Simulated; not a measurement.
# LaH2, PBE: a self-consistent calculation at fixed positions

Program: an electronic-structure code (development build), plane waves with its own PAW datasets. The cell is a known structure type with other elements put in, at an estimated volume. It was generated, and needn't be a real material.

## Input

Lengths are in Å, energies in eV and positions fractional. Keys for the starting density, mixing and convergence are left out.

```yaml
crystal:
  lattice:
    - [1.990158, 3.447055, 0.0]
    - [-1.990158, 3.447055, 0.0]
    - [0.0, 0.0, 3.498465]
  atoms:
    - { symbol: La, position: [0.0, 0.0, 0.0] }
    - { symbol: H, position: [0.3333, 0.3334, 0.5] }
    - { symbol: H, position: [0.6666, 0.6667, 0.5] }
kpoints:
  mp_grid: { grid: [5, 5, 5], shift: [0.0, 0.0, 0.0] }
magnetization:
  spin_polarized: false
scf:
  occupations: { method: methfessel_paxton, width: 0.0133 }
  lower_state_search: "off"
hamiltonian:
  pseudopotentials: { kind: paw }
  xc: pbe
basis:
  ecutwfc: 420
```

## Result

- Free energy: -6282.1484 eV per cell, -2094.0495 eV per atom (its zero depends on the PAW datasets)
- Energy extrapolated to zero smearing: -6282.1484 eV per cell
- Valence electrons: 13
- k-points at the start of the run: 27
- Spin: not polarised

Electrons near each atom are the smooth valence density's integral over a sphere (radii in Å: La 1.40, H 0.66). The spheres may overlap, only waves up to 11 Å⁻¹ are summed, and the values aren't ionic charges.

| Atom | Electrons |
|---|---|
| La 1 | 8.15 |
| H 2 | 0.57 |
| H 3 | 0.57 |

Long-wave Fourier components of the smooth valence density, as its integral over the cell times exp(-iG·r), in electrons:

| h k l | d, Å | Re | Im |
|---|---|---|---|
| 0 0 1 | 3.498 | 3.37 | 0.00 |
| 1 1 0 | 3.447 | 4.12 | 0.00 |
| 1 0 0 | 3.447 | 4.12 | 0.00 |
| 0 1 0 | 3.447 | 4.12 | 0.00 |
| 1 1 1 | 2.455 | 3.22 | 0.00 |
| 1 1 -1 | 2.455 | 3.22 | 0.00 |
| 0 1 1 | 2.455 | 3.22 | 0.00 |
| 0 1 -1 | 2.455 | 3.22 | 0.00 |
| 1 0 1 | 2.455 | 3.22 | 0.00 |
| 1 0 -1 | 2.455 | 3.22 | 0.00 |
| 2 1 0 | 1.990 | 2.34 | 0.00 |
| 1 2 0 | 1.990 | 2.34 | 0.00 |
| 1 -1 0 | 1.990 | 2.34 | 0.00 |
| 0 0 2 | 1.749 | 1.44 | 0.00 |

This state isn't known to be the ground state.
